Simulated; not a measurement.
# NiO3La, PBE: a self-consistent calculation at fixed positions

Program: an electronic-structure code (development build), plane waves with its own PAW datasets. The cell is a known structure type with other elements put in, at an estimated volume. It was generated, and needn't be a real material.

## Input

Lengths are in Å, energies in eV and positions fractional. Keys for the starting density, mixing and convergence are left out.

```yaml
crystal:
  lattice:
    - [3.88864525, 0.0, 0.0]
    - [0.0, 3.88864525, 0.0]
    - [0.0, 0.0, 3.88864525]
  atoms:
    - { symbol: Ni, position: [0.0, 0.0, 0.0], spin: 3.0 }
    - { symbol: O, position: [0.5, 0.0, 0.0] }
    - { symbol: O, position: [0.0, 0.5, 0.0] }
    - { symbol: O, position: [0.0, 0.0, 0.5] }
    - { symbol: La, position: [0.5, 0.5, 0.5] }
kpoints:
  mp_grid: { grid: [5, 5, 5], shift: [0.5, 0.5, 0.5] }
magnetization:
  spin_polarized: true
scf:
  occupations: { method: fermi_dirac }
hamiltonian:
  pseudopotentials: { kind: paw }
  xc: pbe
basis:
  ecutwfc: 420
```

## Result

- Free energy: -13795.2425 eV per cell, -2759.0485 eV per atom (its zero depends on the PAW datasets)
- Energy extrapolated to zero smearing: -13795.2130 eV per cell
- Valence electrons: 47
- k-points at the start of the run: 10
- Spin: collinear
- Total spin moment of the cell: about 0.7 μB

Electrons near each atom are the smooth valence density's integral over a sphere (radii in Å: Ni 1.38, O 0.95, La 1.40). The spheres may overlap, only waves up to 11 Å⁻¹ are summed, and the values aren't ionic charges. The spin moments are the program's own, from other spheres that don't overlap.

| Atom | Electrons | Spin moment, μB |
|---|---|---|
| Ni 1 | 18.51 | 0.56 |
| O 2 | 5.65 | 0.03 |
| O 3 | 5.65 | 0.03 |
| O 4 | 5.65 | 0.03 |
| La 5 | 8.07 | 0.00 |

Long-wave Fourier components of the smooth valence density, as its integral over the cell times exp(-iG·r), in electrons:

| h k l | d, Å | Re | Im |
|---|---|---|---|
| 0 0 1 | 3.889 | 14.2 | 0.00 |
| 0 1 0 | 3.889 | 14.2 | 0.00 |
| 1 0 0 | 3.889 | 14.2 | 0.00 |
| 0 1 1 | 2.750 | 12.0 | 0.00 |
| 0 1 -1 | 2.750 | 12.0 | 0.00 |
| 1 0 1 | 2.750 | 12.0 | 0.00 |
| 1 0 -1 | 2.750 | 12.0 | 0.00 |
| 1 1 0 | 2.750 | 12.0 | 0.00 |
| 1 -1 0 | 2.750 | 12.0 | 0.00 |
| 1 1 1 | 2.245 | -1.18 | 0.00 |
| 1 1 -1 | 2.245 | -1.18 | 0.00 |
| 1 -1 1 | 2.245 | -1.18 | 0.00 |
| 1 -1 -1 | 2.245 | -1.18 | 0.00 |
| 0 0 2 | 1.944 | 20.1 | 0.00 |

This state isn't known to be the ground state.
